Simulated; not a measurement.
# InAuCs2Cl6, r2SCAN +U: a self-consistent calculation at fixed positions

Program: an electronic-structure code (development build), plane waves with its own PAW datasets. The cell is a known structure type with other elements put in, at an estimated volume. It was generated, and needn't be a real material.

## Input

Lengths are in Å, energies in eV and positions fractional. Keys for the starting density, mixing and convergence are left out.

```yaml
crystal:
  lattice:
    - [0.0, 5.375809, 5.375809]
    - [5.375809, 0.0, 5.375809]
    - [5.375809, 5.375809, 0.0]
  atoms:
    - { symbol: In, position: [0.0, 0.0, 0.0] }
    - { symbol: Au, position: [0.5, 0.5, 0.5] }
    - { symbol: Cs, position: [0.75, 0.75, 0.75] }
    - { symbol: Cs, position: [0.25, 0.25, 0.25] }
    - { symbol: Cl, position: [0.7522, 0.7522, 0.2478] }
    - { symbol: Cl, position: [0.2478, 0.2478, 0.7522] }
    - { symbol: Cl, position: [0.2478, 0.7522, 0.7522] }
    - { symbol: Cl, position: [0.7522, 0.2478, 0.2478] }
    - { symbol: Cl, position: [0.7522, 0.2478, 0.7522] }
    - { symbol: Cl, position: [0.2478, 0.7522, 0.2478] }
kpoints:
  mp_grid: { grid: [3, 3, 3], shift: [0.0, 0.0, 0.0] }
magnetization:
  spin_polarized: false
scf:
  occupations: { method: gaussian, width: 0.0102 }
  lower_state_search: "off"
hamiltonian:
  pseudopotentials: { kind: paw }
  xc: r2scan
  hubbard:
    projectors: all-electron-ortho-atomic
    sites: [{ species: In, l: d, u_eff: 8.34 }]
basis:
  ecutwfc: 500
```

## Result

- Free energy: -36663.3323 eV per cell, -3666.3332 eV per atom (its zero depends on the PAW datasets)
- Energy extrapolated to zero smearing: -36663.3318 eV per cell
- Valence electrons: 92
- k-points at the start of the run: 4
- Spin: not polarised

Electrons near each atom are the smooth valence density's integral over a sphere (radii in Å: In 1.40, Au 1.40, Cs 1.40, Cl 1.28). The spheres may overlap, only waves up to 11 Å⁻¹ are summed, and the values aren't ionic charges.

| Atom | Electrons |
|---|---|
| In 1 | 11.14 |
| Au 2 | 17.59 |
| Cs 3 | 6.67 |
| Cs 4 | 6.67 |
| Cl 5 | 6.19 |
| Cl 6 | 6.19 |
| Cl 7 | 6.19 |
| Cl 8 | 6.19 |
| Cl 9 | 6.19 |
| Cl 10 | 6.19 |

Eigenvalues of the Hubbard occupation matrices (for one spin):

- In 1 4d: 1.00 1.00 1.00 1.00 1.00

Long-wave Fourier components of the smooth valence density, as its integral over the cell times exp(-iG·r), in electrons:

| h k l | d, Å | Re | Im |
|---|---|---|---|
| 0 0 1 | 6.207 | -5.27 | 0.00 |
| 0 1 0 | 6.207 | -5.27 | 0.00 |
| 1 0 0 | 6.207 | -5.27 | 0.00 |
| 1 1 1 | 6.207 | -5.27 | 0.00 |
| 0 1 1 | 5.376 | 25.7 | 0.00 |
| 1 0 1 | 5.376 | 25.7 | 0.00 |
| 1 1 0 | 5.376 | 25.7 | 0.00 |
| 0 1 -1 | 3.801 | 22.1 | 0.00 |
| 1 0 -1 | 3.801 | 22.1 | 0.00 |
| 1 1 2 | 3.801 | 22.1 | 0.00 |
| 1 2 1 | 3.801 | 22.1 | 0.00 |
| 1 -1 0 | 3.801 | 22.1 | 0.00 |
| 2 1 1 | 3.801 | 22.1 | 0.00 |
| 1 1 -1 | 3.242 | -4.69 | 0.00 |

This state isn't known to be the ground state.
